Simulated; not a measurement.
# Si2Ti6C4, LDA: a self-consistent calculation at fixed positions

Program: an electronic-structure code (development build), plane waves with its own PAW datasets. The cell is strained, with displaced atoms. It was generated, and needn't be a real material.

## Input

Lengths are in Å, energies in eV and positions fractional. Keys for the starting density, mixing and convergence are left out.

```yaml
crystal:
  lattice:
    - [1.575572, 2.726403, -0.00486]
    - [-1.577802, 2.72769, -0.002818]
    - [-0.011743, -0.025496, 18.032594]
  atoms:
    - { symbol: Si, position: [0.960299, 0.020096, 0.251779] }
    - { symbol: Si, position: [0.024169, 0.949231, 0.762625] }
    - { symbol: Ti, position: [0.277111, 0.337279, 0.360777] }
    - { symbol: Ti, position: [0.725658, 0.665191, 0.871936] }
    - { symbol: Ti, position: [0.316123, 0.262818, 0.133805] }
    - { symbol: Ti, position: [0.668763, 0.710932, 0.636436] }
    - { symbol: Ti, position: [0.964899, 0.927181, 0.986159] }
    - { symbol: Ti, position: [0.982403, 0.002518, 0.481267] }
    - { symbol: C, position: [0.715252, 0.622107, 0.083698] }
    - { symbol: C, position: [0.383652, 0.268514, 0.586384] }
    - { symbol: C, position: [0.642109, 0.711402, 0.428116] }
    - { symbol: C, position: [0.420691, 0.291837, 0.934662] }
kpoints:
  mp_grid: { grid: [7, 7, 1], shift: [0.5, 0.5, 0.0] }
magnetization:
  spin_polarized: false
scf:
  occupations: { method: fermi_dirac }
  lower_state_search: "off"
hamiltonian:
  pseudopotentials: { kind: paw }
  xc: lda
basis:
  ecutwfc: 420
```

## Result

- Free energy: -16896.8287 eV per cell, -1408.0691 eV per atom (its zero depends on the PAW datasets)
- Energy extrapolated to zero smearing: -16896.7613 eV per cell
- Valence electrons: 96
- k-points at the start of the run: 25
- Spin: not polarised

Electrons near each atom are the smooth valence density's integral over a sphere (radii in Å: Si 1.40, Ti 1.40, C 1.06). The spheres may overlap, only waves up to 11 Å⁻¹ are summed, and the values aren't ionic charges.

| Atom | Electrons |
|---|---|
| Si 1 | 3.25 |
| Si 2 | 3.19 |
| Ti 3 | 11.30 |
| Ti 4 | 11.45 |
| Ti 5 | 11.51 |
| Ti 6 | 11.52 |
| Ti 7 | 11.77 |
| Ti 8 | 11.39 |
| C 9 | 3.88 |
| C 10 | 3.89 |
| C 11 | 4.03 |
| C 12 | 4.19 |

Long-wave Fourier components of the smooth valence density, as the integral over the cell of the density times exp(-iG·r), in electrons:

| h k l | d, Å | Re | Im |
|---|---|---|---|
| 0 0 1 | 18.032 | 1.17 | -0.89 |
| 0 0 2 | 9.016 | 18.4 | 4.32 |
| 0 0 3 | 6.011 | 1.88 | 0.41 |
| 0 0 4 | 4.508 | -19.2 | 8.28 |
| 0 0 5 | 3.607 | -1.35 | -0.01 |
| 0 0 6 | 3.005 | 10.9 | 12.0 |
| 0 1 0 | 2.731 | 2.44 | 2.27 |
| 1 0 0 | 2.729 | 1.32 | 3.43 |
| 1 1 0 | 2.727 | -11.9 | 4.23 |
| 0 1 -1 | 2.700 | 14.2 | 1.60 |
| 0 1 1 | 2.700 | -16.6 | 1.10 |
| 1 0 -1 | 2.699 | 16.4 | 3.53 |
| 1 1 -1 | 2.697 | -10.1 | 2.63 |
| 1 0 1 | 2.697 | -14.8 | 0.91 |

This state isn't known to be the ground state.
